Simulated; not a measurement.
# Ga4Ge4, PBE0: a self-consistent calculation at fixed positions

Program: an electronic-structure code (development build), plane waves with its own PAW datasets. The cell is a known structure type with other elements put in, at an estimated volume. It was generated, and needn't be a real material.

## Input

Lengths are in Å, energies in eV and positions fractional. Keys for the starting density, mixing and convergence are left out.

```yaml
crystal:
  lattice:
    - [6.284011, 0.0, 0.0]
    - [0.0, 5.91655, 0.0]
    - [0.0, 0.0, 3.820159]
  atoms:
    - { symbol: Ga, position: [0.195, 0.01, 0.25] }
    - { symbol: Ga, position: [0.805, 0.99, 0.75] }
    - { symbol: Ga, position: [0.695, 0.49, 0.75] }
    - { symbol: Ga, position: [0.305, 0.51, 0.25] }
    - { symbol: Ge, position: [0.59, 0.195, 0.25] }
    - { symbol: Ge, position: [0.41, 0.805, 0.75] }
    - { symbol: Ge, position: [0.09, 0.305, 0.75] }
    - { symbol: Ge, position: [0.91, 0.695, 0.25] }
kpoints:
  mp_grid: { grid: [2, 2, 4], shift: [0, 0, 0] }
magnetization:
  spin_polarized: false
scf:
  occupations: { method: gaussian, width: 0.0519 }
hamiltonian:
  pseudopotentials: { kind: paw }
  xc: pbe0
basis:
  ecutwfc: 420
```

## Result

The hybrid ran on the mesh above. Its free energy and density were then corrected to a 3×3×5 mesh, by adding the change that a PBE run showed between the two meshes.

- Free energy: -32315.0148 eV per cell, -4039.3769 eV per atom (its zero depends on the PAW datasets)
- Valence electrons: 108
- k-points at the start of the run: 12
- Spin: not polarised

Electrons near each atom are the smooth valence density's integral over a sphere (radii in Å: Ga 1.40, Ge 1.40). The spheres may overlap, only waves up to 11 Å⁻¹ are summed, and the values aren't ionic charges.

| Atom | Electrons |
|---|---|
| Ga 1 | 12.17 |
| Ga 2 | 12.17 |
| Ga 3 | 12.17 |
| Ga 4 | 12.17 |
| Ge 5 | 12.98 |
| Ge 6 | 12.98 |
| Ge 7 | 12.98 |
| Ge 8 | 12.98 |

Long-wave Fourier components of the smooth valence density, as its integral over the cell times exp(-iG·r), in electrons:

| h k l | d, Å | Re | Im |
|---|---|---|---|
| 1 1 0 | 4.308 | 1.36 | 0.00 |
| 1 -1 0 | 4.308 | 1.36 | 0.00 |
| 1 0 1 | 3.264 | -14.0 | 0.00 |
| 1 0 -1 | 3.264 | 14.0 | 0.00 |
| 2 0 0 | 3.142 | -11.8 | 0.00 |
| 0 2 0 | 2.958 | 6.20 | 0.00 |
| 1 1 1 | 2.858 | 29.0 | 0.00 |
| 1 1 -1 | 2.858 | -29.0 | 0.00 |
| 1 -1 1 | 2.858 | -29.0 | 0.00 |
| 1 -1 -1 | 2.858 | 29.0 | 0.00 |
| 2 1 0 | 2.775 | -32.7 | 0.00 |
| 2 -1 0 | 2.775 | 32.7 | 0.00 |
| 1 2 0 | 2.676 | 8.30 | 0.00 |
| 1 -2 0 | 2.676 | -8.30 | 0.00 |

This state isn't known to be the ground state.
